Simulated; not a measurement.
# O2LiV, a composed functional: a self-consistent calculation at fixed positions

Program: an electronic-structure code (development build), plane waves with its own PAW datasets. The cell is a known structure type with other elements put in, at an estimated volume. It was generated, and needn't be a real material.

## Input

Lengths are in Å, energies in eV and positions fractional. Keys for the starting density, mixing and convergence are left out.

```yaml
crystal:
  lattice:
    - [2.816463, 0.0, 0.0]
    - [-1.408232, 2.439132, 0.0]
    - [0.0, 0.0, 5.11426]
  atoms:
    - { symbol: O, position: [0.3333, 0.6667, 0.235] }
    - { symbol: O, position: [0.6667, 0.3333, 0.765] }
    - { symbol: Li, position: [0.0, 0.0, 0.5] }
    - { symbol: V, position: [0.0, 0.0, 0.0] }
kpoints:
  mp_grid: { grid: [5, 5, 2], shift: [0, 0, 0] }
magnetization:
  spin_polarized: false
scf:
  occupations: { method: fermi_dirac }
hamiltonian:
  pseudopotentials: { kind: paw }
  xc: { exchange: pbe, correlation: pbe, exx: { coeff: 0.12 } }
basis:
  ecutwfc: 420
```

## Result

The hybrid ran on the mesh above. Its free energy and density were then corrected to a 7×7×4 mesh, by adding the change that a PBE run showed between the two meshes.

- Free energy: -4254.8616 eV per cell, -1063.7154 eV per atom (its zero depends on the PAW datasets)
- Valence electrons: 28
- k-points at the start of the run: 18
- Spin: not polarised

Electrons near each atom are the smooth valence density's integral over a sphere (radii in Å: O 0.95, Li 1.40, V 1.40). The spheres may overlap, only waves up to 11 Å⁻¹ are summed, and the values aren't ionic charges.

| Atom | Electrons |
|---|---|
| O 1 | 5.75 |
| O 2 | 5.75 |
| Li 3 | 3.42 |
| V 4 | 13.02 |

Long-wave Fourier components of the smooth valence density, as its integral over the cell times exp(-iG·r), in electrons:

| h k l | d, Å | Re | Im |
|---|---|---|---|
| 0 0 1 | 5.114 | 9.40 | 0.00 |
| 0 0 2 | 2.557 | 1.13 | 0.00 |
| 0 1 0 | 2.439 | 4.88 | 0.00 |
| 1 0 0 | 2.439 | 4.88 | 0.00 |
| 1 -1 0 | 2.439 | 4.87 | 0.00 |
| 0 1 1 | 2.202 | 10.3 | 0.00 |
| 0 1 -1 | 2.202 | -1.47 | 0.00 |
| 1 0 1 | 2.202 | -1.47 | 0.00 |
| 1 0 -1 | 2.202 | 10.3 | 0.00 |
| 1 -1 1 | 2.202 | 10.3 | 0.00 |
| 1 -1 -1 | 2.202 | -1.46 | 0.00 |
| 0 1 2 | 1.765 | 9.43 | 0.00 |
| 0 1 -2 | 1.765 | 7.86 | 0.00 |
| 1 0 2 | 1.765 | 7.86 | 0.00 |

This state isn't known to be the ground state.
